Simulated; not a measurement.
# Pd5ZnSe, PBE with spin-orbit coupling: a self-consistent calculation at fixed positions

Program: an electronic-structure code (development build), plane waves with its own PAW datasets. The cell is strained, with displaced atoms. It was generated, and needn't be a real material.

## Input

Lengths are in Å, energies in eV and positions fractional. Keys for the starting density, mixing and convergence are left out.

```yaml
crystal:
  lattice:
    - [4.029556, 0.000748, -0.008923]
    - [0.000748, 4.024892, 0.002329]
    - [-0.015672, 0.004091, 7.083901]
  atoms:
    - { symbol: Pd, position: [0.60605, 0.902204, 0.766549], spin: 1, spin_axis: [-0.00221, 0.00058, 1.0] }
    - { symbol: Pd, position: [0.015537, 0.451315, 0.717811], spin: 1, spin_axis: [-0.00221, 0.00058, 1.0] }
    - { symbol: Pd, position: [0.547969, 0.039605, 0.262252], spin: 1, spin_axis: [-0.00221, 0.00058, 1.0] }
    - { symbol: Pd, position: [0.981582, 0.418755, 0.255481], spin: 1, spin_axis: [-0.00221, 0.00058, 1.0] }
    - { symbol: Pd, position: [0.012031, 0.014508, 0.002464], spin: 1, spin_axis: [-0.00221, 0.00058, 1.0] }
    - { symbol: Zn, position: [0.483198, 0.469381, 0.990364] }
    - { symbol: Se, position: [0.05048, 0.056731, 0.528439] }
kpoints:
  mp_grid: { grid: [5, 5, 3], shift: [0.0, 0.5, 0.0] }
magnetization:
  noncollinear: true
  spin_orbit: true
scf:
  occupations: { method: fermi_dirac }
hamiltonian:
  pseudopotentials: { kind: paw_fr }
  xc: pbe
basis:
  ecutwfc: 420
```

## Result

- Free energy: -43661.5720 eV per cell, -6237.3674 eV per atom (its zero depends on the PAW datasets)
- Energy extrapolated to zero smearing: -43661.5099 eV per cell
- Valence electrons: 118
- k-points at the start of the run: 75
- Spin: spinor wavefunctions, with every site's spin moment under 0.01 μB

Electrons near each atom are the smooth valence density's integral over a sphere (radii in Å: Pd 1.40, Zn 1.40, Se 1.40). The spheres may overlap, only waves up to 11 Å⁻¹ are summed, and the values aren't ionic charges.

| Atom | Electrons |
|---|---|
| Pd 1 | 17.53 |
| Pd 2 | 17.70 |
| Pd 3 | 17.41 |
| Pd 4 | 17.52 |
| Pd 5 | 17.54 |
| Zn 6 | 11.41 |
| Se 7 | 15.54 |

Long-wave Fourier components of the smooth valence density, as its integral over the cell times exp(-iG·r), in electrons:

| h k l | d, Å | Re | Im |
|---|---|---|---|
| 0 0 1 | 7.084 | 9.71 | 2.64 |
| 1 0 0 | 4.029 | 19.7 | 7.07 |
| 0 1 0 | 4.025 | 15.7 | -14.0 |
| 0 0 2 | 3.542 | -17.4 | -3.01 |
| 1 0 -1 | 3.509 | -9.58 | -0.78 |
| 0 1 1 | 3.501 | -16.1 | 1.58 |
| 0 1 -1 | 3.498 | 8.47 | 4.73 |
| 1 0 1 | 3.496 | -11.0 | 5.65 |
| 1 1 0 | 2.848 | -13.6 | -8.44 |
| 1 -1 0 | 2.847 | -5.05 | 19.9 |
| 1 0 -2 | 2.666 | 12.9 | -3.02 |
| 0 1 2 | 2.660 | 8.56 | 1.17 |
| 0 1 -2 | 2.657 | 14.2 | -3.08 |
| 1 0 2 | 2.655 | 6.21 | -25.4 |

This state isn't known to be the ground state.
